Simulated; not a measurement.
# Y4C4I4, PBE: a self-consistent calculation at fixed positions

Program: an electronic-structure code (development build), plane waves with its own PAW datasets. The cell is strained, with displaced atoms. It was generated, and needn't be a real material.

## Input

Lengths are in Å, energies in eV and positions fractional. Keys for the starting density, mixing and convergence are left out.

```yaml
crystal:
  lattice:
    - [3.618163, 5.817004, 0.058603]
    - [3.576196, -1.913042, -0.024169]
    - [0.551319, -0.108374, -10.09578]
  atoms:
    - { symbol: "Y", position: [0.07053, 0.202947, 0.87534] }
    - { symbol: "Y", position: [0.562068, 0.708942, 0.853812] }
    - { symbol: "Y", position: [0.424879, 0.270023, 0.139914] }
    - { symbol: "Y", position: [0.933845, 0.76465, 0.134854] }
    - { symbol: C, position: [0.216042, 0.614717, 0.967296] }
    - { symbol: C, position: [0.720137, 0.139689, 0.962701] }
    - { symbol: C, position: [0.277907, 0.874395, 0.025949] }
    - { symbol: C, position: [0.788303, 0.358577, 0.040186] }
    - { symbol: I, position: [0.093048, 0.254963, 0.334016] }
    - { symbol: I, position: [0.574398, 0.747333, 0.338776] }
    - { symbol: I, position: [0.41531, 0.248204, 0.67693] }
    - { symbol: I, position: [0.913611, 0.759468, 0.660969] }
kpoints:
  mp_grid: { grid: [3, 5, 2], shift: [0.5, 0.5, 0.5] }
magnetization:
  spin_polarized: false
scf:
  occupations: { method: fermi_dirac }
  lower_state_search: "off"
hamiltonian:
  pseudopotentials: { kind: paw }
  xc: pbe
basis:
  ecutwfc: 420
```

## Result

- Free energy: -46459.7454 eV per cell, -3871.6454 eV per atom (its zero depends on the PAW datasets)
- Energy extrapolated to zero smearing: -46459.6744 eV per cell
- Valence electrons: 128
- k-points at the start of the run: 15
- Spin: not polarised

Electrons near each atom are the smooth valence density's integral over a sphere (radii in Å: Y 1.40, C 1.06, I 1.40). The spheres may overlap, only waves up to 11 Å⁻¹ are summed, and the values aren't ionic charges.

| Atom | Electrons |
|---|---|
| Y 1 | 9.06 |
| Y 2 | 8.96 |
| Y 3 | 8.97 |
| Y 4 | 9.02 |
| C 5 | 4.25 |
| C 6 | 4.19 |
| C 7 | 4.24 |
| C 8 | 4.23 |
| I 9 | 15.19 |
| I 10 | 15.18 |
| I 11 | 15.23 |
| I 12 | 15.16 |

Long-wave Fourier components of the smooth valence density, as its integral over the cell times exp(-iG·r), in electrons:

| h k l | d, Å | Re | Im |
|---|---|---|---|
| 0 0 1 | 10.094 | 9.06 | 0.41 |
| 1 0 0 | 6.836 | -0.58 | -2.35 |
| 1 0 1 | 5.679 | -0.33 | -2.18 |
| 1 0 -1 | 5.641 | 2.35 | -0.07 |
| 0 0 2 | 5.047 | -19.7 | 1.12 |
| 1 0 2 | 4.074 | 6.15 | -1.28 |
| 1 0 -2 | 4.046 | 1.82 | 3.53 |
| 0 1 0 | 4.040 | 0.20 | -0.51 |
| 0 1 1 | 3.829 | -0.40 | -0.70 |
| 0 1 -1 | 3.678 | 0.38 | -3.77 |
| 1 1 0 | 3.581 | -23.0 | -0.21 |
| 1 1 1 | 3.436 | -4.88 | 1.92 |
| 2 0 0 | 3.418 | 27.5 | 0.88 |
| 1 -1 0 | 3.384 | 27.7 | -0.27 |

This state isn't known to be the ground state.
